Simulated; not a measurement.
# Si2Cu2Dy2, PBE: a self-consistent calculation at fixed positions

Program: an electronic-structure code (development build), plane waves with its own PAW datasets. The cell is a known structure type with other elements put in, at an estimated volume. It was generated, and needn't be a real material.

## Input

Lengths are in Å, energies in eV and positions fractional. Keys for the starting density, mixing and convergence are left out.

```yaml
crystal:
  lattice:
    - [4.16940936, 0.0, 0.0]
    - [-2.08470468, 3.61081503, 0.0]
    - [0.0, 0.0, 7.37043271]
  atoms:
    - { symbol: Si, position: [0.3333, 0.6667, 0.75] }
    - { symbol: Si, position: [0.6666, 0.3333, 0.25] }
    - { symbol: Cu, position: [0.3333, 0.6667, 0.25], spin: 1.0 }
    - { symbol: Cu, position: [0.6666, 0.3333, 0.75], spin: 1.0 }
    - { symbol: Dy, position: [0.0, 0.0, 0.0], spin: 5.0 }
    - { symbol: Dy, position: [0.0, 0.0, 0.5], spin: 5.0 }
kpoints:
  mp_grid: { grid: [5, 5, 3], shift: [0.0, 0.0, 0.0] }
magnetization:
  spin_polarized: true
scf:
  occupations: { method: fermi_dirac, width: 0.0288 }
hamiltonian:
  pseudopotentials: { kind: paw }
  xc: pbe
basis:
  ecutwfc: 420
```

## Result

- Free energy: -35736.2375 eV per cell, -5956.0396 eV per atom (its zero depends on the PAW datasets)
- Energy extrapolated to zero smearing: -35736.2238 eV per cell
- Valence electrons: 86
- k-points at the start of the run: 38 (the crystal's symmetry wasn't imposed)
- Spin: collinear
- Total spin moment of the cell: about 9.7 μB

Electrons near each atom are the smooth valence density's integral over a sphere (radii in Å: Si 1.40, Cu 1.40, Dy 1.40). The spheres may overlap, only waves up to 11 Å⁻¹ are summed, and the values aren't ionic charges. The spin moments are the program's own, from other spheres that don't overlap.

| Atom | Electrons | Spin moment, μB |
|---|---|---|
| Si 1 | 3.50 | 0.00 |
| Si 2 | 3.50 | 0.00 |
| Cu 3 | 18.83 | 0.02 |
| Cu 4 | 18.83 | 0.02 |
| Dy 5 | 17.83 | 4.76 |
| Dy 6 | 17.83 | 4.76 |

Long-wave Fourier components of the smooth valence density, as its integral over the cell times exp(-iG·r), in electrons:

| h k l | d, Å | Re | Im |
|---|---|---|---|
| 0 0 2 | 3.685 | -6.48 | 0.00 |
| 0 1 0 | 3.611 | 10.9 | 0.00 |
| 1 0 0 | 3.611 | 10.9 | -0.01 |
| 1 -1 0 | 3.611 | 10.9 | -0.01 |
| 0 1 1 | 3.243 | 23.7 | 0.00 |
| 0 1 -1 | 3.243 | -23.7 | 0.00 |
| 1 0 1 | 3.243 | -23.7 | -0.01 |
| 1 0 -1 | 3.243 | 23.7 | 0.01 |
| 1 -1 1 | 3.243 | 23.7 | 0.01 |
| 1 -1 -1 | 3.243 | -23.7 | -0.01 |
| 0 1 2 | 2.579 | 36.4 | 0.00 |
| 0 1 -2 | 2.579 | 36.4 | 0.00 |
| 1 0 2 | 2.579 | 36.4 | 0.00 |
| 1 0 -2 | 2.579 | 36.4 | 0.00 |

This state isn't known to be the ground state. An open f shell has many self-consistent states, and a run often ends in a higher one.
